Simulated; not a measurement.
# Cs4O12Fe3, r2SCAN: a self-consistent calculation at fixed positions

Program: an electronic-structure code (development build), plane waves with its own PAW datasets. The cell is a crystal's, with a point defect. It was generated, and needn't be a real material.

## Input

Lengths are in Å, energies in eV and positions fractional. Keys for the starting density, mixing and convergence are left out.

```yaml
crystal:
  lattice:
    - [3.039904, 5.39285, -0.004962]
    - [-3.098842, 5.422102, 5.188245]
    - [3.173268, -5.474624, 5.287454]
  atoms:
    - { symbol: Cs, position: [0.343795, 0.540792, 0.194629] }
    - { symbol: Cs, position: [0.343178, 0.025454, 0.70159] }
    - { symbol: Cs, position: [0.673629, 0.964889, 0.285955] }
    - { symbol: Cs, position: [0.678712, 0.448097, 0.781113] }
    - { symbol: O, position: [0.151924, 0.211465, 0.035406] }
    - { symbol: O, position: [0.154829, 0.716722, 0.546602] }
    - { symbol: O, position: [0.868053, 0.538257, 0.242263] }
    - { symbol: O, position: [0.847531, 0.041733, 0.714169] }
    - { symbol: O, position: [0.682097, 0.203162, 0.051975] }
    - { symbol: O, position: [0.679526, 0.715615, 0.532616] }
    - { symbol: O, position: [0.852802, 0.302261, 0.456794] }
    - { symbol: O, position: [0.855754, 0.791382, 0.967033] }
    - { symbol: O, position: [0.138462, 0.965247, 0.275212] }
    - { symbol: O, position: [0.153637, 0.464052, 0.772747] }
    - { symbol: O, position: [0.320797, 0.294648, 0.431893] }
    - { symbol: O, position: [0.290608, 0.812823, 0.9609] }
    - { symbol: Fe, position: [0.003873, 0.999439, 0.015921] }
    - { symbol: Fe, position: [0.012922, 0.254081, 0.264719] }
    - { symbol: Fe, position: [0.99879, 0.759621, 0.742553] }
kpoints:
  mp_grid: { grid: [4, 3, 3], shift: [0.0, 0.0, 0.5] }
magnetization:
  spin_polarized: false
scf:
  occupations: { method: fermi_dirac }
  lower_state_search: "off"
hamiltonian:
  pseudopotentials: { kind: paw }
  xc: r2scan
basis:
  ecutwfc: 500
```

## Result

- Free energy: -42995.4239 eV per cell, -2262.9170 eV per atom (its zero depends on the PAW datasets)
- Energy extrapolated to zero smearing: -42994.8509 eV per cell
- Valence electrons: 156
- k-points at the start of the run: 19
- Spin: not polarised

Electrons near each atom are the smooth valence density's integral over a sphere (radii in Å: Cs 1.40, O 0.95, Fe 1.40). The spheres may overlap, only waves up to 11 Å⁻¹ are summed, and the values aren't ionic charges.

| Atom | Electrons |
|---|---|
| Cs 1 | 6.68 |
| Cs 2 | 6.69 |
| Cs 3 | 6.69 |
| Cs 4 | 6.68 |
| O 5 | 5.36 |
| O 6 | 5.29 |
| O 7 | 5.27 |
| O 8 | 5.38 |
| O 9 | 5.39 |
| O 10 | 5.27 |
| O 11 | 5.29 |
| O 12 | 5.38 |
| O 13 | 5.43 |
| O 14 | 5.26 |
| O 15 | 5.32 |
| O 16 | 5.44 |
| Fe 17 | 15.61 |
| Fe 18 | 15.40 |
| Fe 19 | 15.26 |

Long-wave Fourier components of the smooth valence density, as its integral over the cell times exp(-iG·r), in electrons:

| h k l | d, Å | Re | Im |
|---|---|---|---|
| 0 0 1 | 7.590 | 12.1 | -3.04 |
| 0 1 0 | 7.459 | 16.5 | -0.14 |
| 1 1 -1 | 5.420 | 43.1 | 0.43 |
| 0 1 -1 | 5.407 | 44.6 | 0.09 |
| 1 0 -1 | 5.332 | 13.3 | -0.89 |
| 1 1 0 | 5.325 | 13.9 | 0.76 |
| 1 0 0 | 5.325 | 47.6 | -1.39 |
| 0 1 1 | 5.237 | -12.2 | 0.24 |
| 1 1 -2 | 3.848 | 8.03 | 4.67 |
| 1 2 -1 | 3.811 | 11.8 | 1.80 |
| 0 0 2 | 3.795 | -12.7 | -2.02 |
| 1 0 -2 | 3.785 | -11.9 | -0.17 |
| 1 0 1 | 3.777 | 10.3 | -3.07 |
| 1 1 1 | 3.748 | -8.87 | 3.62 |

This state isn't known to be the ground state.
